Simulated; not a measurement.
# Bi2EuIO4Sb, r2SCAN: a self-consistent calculation at fixed positions

Program: an electronic-structure code (development build), plane waves with its own PAW datasets. The cell is a crystal's, with a point defect. It was generated, and needn't be a real material.

## Input

Lengths are in Å, energies in eV and positions fractional. Keys for the starting density, mixing and convergence are left out.

```yaml
crystal:
  lattice:
    - [4.136931, -0.013231, 0.022852]
    - [-0.013231, 3.993057, -0.082624]
    - [0.055686, -0.201343, 10.390988]
  atoms:
    - { symbol: Bi, position: [0.51982, 0.489144, 0.729603] }
    - { symbol: Bi, position: [0.538547, 0.474854, 0.251681] }
    - { symbol: Eu, position: [0.004803, 0.016057, 0.021592] }
    - { symbol: I, position: [0.004785, 0.00645, 0.51901] }
    - { symbol: O, position: [0.479671, 0.019905, 0.864782] }
    - { symbol: O, position: [0.940219, 0.486695, 0.845965] }
    - { symbol: O, position: [0.510415, 0.958799, 0.157876] }
    - { symbol: O, position: [0.009981, 0.529068, 0.15569] }
    - { symbol: Sb, position: [0.580864, 0.364997, 0.487883] }
kpoints:
  mp_grid: { grid: [4, 5, 2], shift: [0.0, 0.5, 0.0] }
magnetization:
  spin_polarized: false
scf:
  occupations: { method: fermi_dirac }
  lower_state_search: standard
hamiltonian:
  pseudopotentials: { kind: paw }
  xc: r2scan
total_charge: 1
basis:
  ecutwfc: 500
```

## Result

- Free energy: -49902.5783 eV per cell, -5544.7309 eV per atom (its zero depends on the PAW datasets)
- Energy extrapolated to zero smearing: -49902.5312 eV per cell
- Valence electrons: 102
- k-points at the start of the run: 22
- Spin: not polarised

Electrons near each atom are the smooth valence density's integral over a sphere (radii in Å: Bi 1.40, Eu 1.40, I 1.40, O 0.95, Sb 1.40). The spheres may overlap, only waves up to 11 Å⁻¹ are summed, and the values aren't ionic charges.

| Atom | Electrons |
|---|---|
| Bi 1 | 12.74 |
| Bi 2 | 12.87 |
| Eu 3 | 14.43 |
| I 4 | 15.36 |
| O 5 | 5.50 |
| O 6 | 5.54 |
| O 7 | 5.65 |
| O 8 | 5.64 |
| Sb 9 | 13.78 |

Long-wave Fourier components of the smooth valence density, as its integral over the cell times exp(-iG·r), in electrons:

| h k l | d, Å | Re | Im |
|---|---|---|---|
| 0 0 1 | 10.384 | -2.41 | -1.90 |
| 0 0 2 | 5.192 | 8.57 | -7.15 |
| 1 0 0 | 4.137 | -5.44 | 9.58 |
| 0 1 0 | 3.991 | -3.05 | -10.8 |
| 1 0 1 | 3.857 | 10.0 | -4.03 |
| 1 0 -1 | 3.829 | 8.99 | -5.28 |
| 0 1 -1 | 3.776 | 6.97 | 7.79 |
| 0 1 1 | 3.676 | 9.11 | 7.77 |
| 0 0 3 | 3.461 | -25.3 | 0.22 |
| 1 0 2 | 3.252 | 25.8 | -4.70 |
| 0 1 -2 | 3.227 | 27.9 | -3.28 |
| 1 0 -2 | 3.219 | 28.9 | 5.61 |
| 0 1 2 | 3.105 | 33.6 | -10.6 |
| 1 -1 0 | 2.881 | 18.2 | -13.6 |

This state isn't known to be the ground state.
